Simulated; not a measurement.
# Gd4S6, r2SCAN: a self-consistent calculation at fixed positions

Program: an electronic-structure code (development build), plane waves with its own PAW datasets. The cell is a known structure type with other elements put in, at an estimated volume. It was generated, and needn't be a real material.

## Input

Lengths are in Å, energies in eV and positions fractional. Keys for the starting density, mixing and convergence are left out.

```yaml
crystal:
  lattice:
    - [6.992801, 0.0, 0.0]
    - [-3.4964, 6.055943, 0.0]
    - [-3.4964, 2.018644, 6.280575]
  atoms:
    - { symbol: Gd, position: [0.35007, 0.64993, 0.05021] }
    - { symbol: Gd, position: [0.14993, 0.85007, 0.44979] }
    - { symbol: Gd, position: [0.64993, 0.35007, 0.94979] }
    - { symbol: Gd, position: [0.85007, 0.14993, 0.55021] }
    - { symbol: S, position: [0.5526, 0.75, 0.75] }
    - { symbol: S, position: [0.25, 0.0526, 0.75] }
    - { symbol: S, position: [0.9474, 0.4474, 0.75] }
    - { symbol: S, position: [0.4474, 0.25, 0.25] }
    - { symbol: S, position: [0.75, 0.9474, 0.25] }
    - { symbol: S, position: [0.0526, 0.5526, 0.25] }
kpoints:
  mp_grid: { grid: [3, 3, 3], shift: [0.0, 0.0, 0.0] }
magnetization:
  spin_polarized: false
scf:
  occupations: { method: gaussian, width: 0.0751 }
  lower_state_search: standard
hamiltonian:
  pseudopotentials: { kind: paw }
  xc: r2scan
basis:
  ecutwfc: 500
```

## Result

- Free energy: -42808.5882 eV per cell, -4280.8588 eV per atom (its zero depends on the PAW datasets)
- Energy extrapolated to zero smearing: -42808.5597 eV per cell
- Valence electrons: 108
- k-points at the start of the run: 6
- Spin: not polarised

Electrons near each atom are the smooth valence density's integral over a sphere (radii in Å: Gd 1.40, S 1.32). The spheres may overlap, only waves up to 11 Å⁻¹ are summed, and the values aren't ionic charges.

| Atom | Electrons |
|---|---|
| Gd 1 | 15.74 |
| Gd 2 | 15.74 |
| Gd 3 | 15.74 |
| Gd 4 | 15.74 |
| S 5 | 5.38 |
| S 6 | 5.38 |
| S 7 | 5.38 |
| S 8 | 5.38 |
| S 9 | 5.38 |
| S 10 | 5.38 |

Long-wave Fourier components of the smooth valence density, as the integral over the cell of the density times exp(-iG·r), in electrons:

| h k l | d, Å | Re | Im |
|---|---|---|---|
| 0 1 1 | 5.094 | -20.9 | 0.00 |
| 1 0 -1 | 5.094 | -20.9 | 0.00 |
| 1 -1 0 | 5.094 | -20.9 | 0.00 |
| 1 0 1 | 3.718 | -36.9 | 0.00 |
| 1 -1 -2 | 3.718 | -36.9 | 0.00 |
| 0 1 -1 | 3.718 | -36.9 | 0.00 |
| 1 1 0 | 3.496 | 37.2 | 0.00 |
| 2 -1 -1 | 3.496 | 37.2 | 0.00 |
| 1 -2 -1 | 3.496 | 37.2 | 0.00 |
| 0 0 2 | 3.140 | 18.0 | 0.00 |
| 1 1 1 | 3.055 | 13.9 | 0.00 |
| 2 -1 -2 | 3.055 | 13.9 | 0.00 |
| 1 1 -1 | 3.055 | -13.9 | 0.00 |
| 1 -2 0 | 3.055 | 13.9 | 0.00 |

A later search on this cell and these settings reached a state 3.3 meV per atom lower, so the state above isn't the ground state. Spin polarisation was switched off, and a magnetic state may lie much lower.
